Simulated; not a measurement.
# Pb2Ti2O6, r2SCAN: a self-consistent calculation at fixed positions

Program: an electronic-structure code (development build), plane waves with its own PAW datasets. The cell matches entry 2107529 of the Crystallography Open Database, at 1.016 times its volume per atom.

## Input

Lengths are in Å, energies in eV and positions fractional. Keys for the starting density, mixing and convergence are left out.

```yaml
crystal:
  lattice:
    - [3.98526875, 0.0, 3.98526875]
    - [0.0, 3.98526875, 0.0]
    - [3.98526875, 0.0, -3.98526875]
  atoms:
    - { symbol: Pb, position: [0.0, 0.0, 0.0] }
    - { symbol: Pb, position: [0.5, 0.0, 0.5] }
    - { symbol: Ti, position: [0.0, 0.5, 0.5] }
    - { symbol: Ti, position: [0.5, 0.5, 0.0] }
    - { symbol: O, position: [0.25, 0.5, 0.75] }
    - { symbol: O, position: [0.75, 0.5, 0.25] }
    - { symbol: O, position: [0.0, 0.0, 0.5] }
    - { symbol: O, position: [0.5, 0.0, 0.0] }
    - { symbol: O, position: [0.25, 0.5, 0.25] }
    - { symbol: O, position: [0.75, 0.5, 0.75] }
kpoints:
  mp_grid: { grid: [3, 5, 3], shift: [0.5, 0.5, 0.5] }
magnetization:
  spin_polarized: false
scf:
  occupations: { method: fermi_dirac }
hamiltonian:
  pseudopotentials: { kind: paw }
  xc: r2scan
basis:
  ecutwfc: 500
```

## Result

- Free energy: -32271.4227 eV per cell, -3227.1423 eV per atom (its zero depends on the PAW datasets)
- Energy extrapolated to zero smearing: -32271.4227 eV per cell
- Valence electrons: 88
- k-points at the start of the run: 9
- Spin: not polarised

Electrons near each atom are the smooth valence density's integral over a sphere (radii in Å: Pb 1.40, Ti 1.40, O 0.95). The spheres may overlap, only waves up to 11 Å⁻¹ are summed, and the values aren't ionic charges.

| Atom | Electrons |
|---|---|
| Pb 1 | 11.74 |
| Pb 2 | 11.74 |
| Ti 3 | 11.65 |
| Ti 4 | 11.65 |
| O 5 | 5.71 |
| O 6 | 5.71 |
| O 7 | 5.71 |
| O 8 | 5.71 |
| O 9 | 5.71 |
| O 10 | 5.71 |

Long-wave Fourier components of the smooth valence density, as its integral over the cell times exp(-iG·r), in electrons:

| h k l | d, Å | Re | Im |
|---|---|---|---|
| 0 1 0 | 3.985 | -8.70 | 0.00 |
| 1 0 1 | 3.985 | -8.70 | 0.00 |
| 1 0 -1 | 3.985 | -8.70 | 0.00 |
| 0 0 2 | 2.818 | 18.8 | 0.00 |
| 1 1 1 | 2.818 | 18.8 | 0.00 |
| 1 1 -1 | 2.818 | 18.8 | 0.00 |
| 1 -1 1 | 2.818 | 18.8 | 0.00 |
| 1 -1 -1 | 2.818 | 18.8 | 0.00 |
| 2 0 0 | 2.818 | 18.8 | 0.00 |
| 0 1 2 | 2.301 | 21.4 | 0.00 |
| 0 1 -2 | 2.301 | 21.4 | 0.00 |
| 2 1 0 | 2.301 | 21.4 | 0.00 |
| 2 -1 0 | 2.301 | 21.4 | 0.00 |
| 0 2 0 | 1.993 | 36.2 | 0.00 |

This state isn't known to be the ground state.
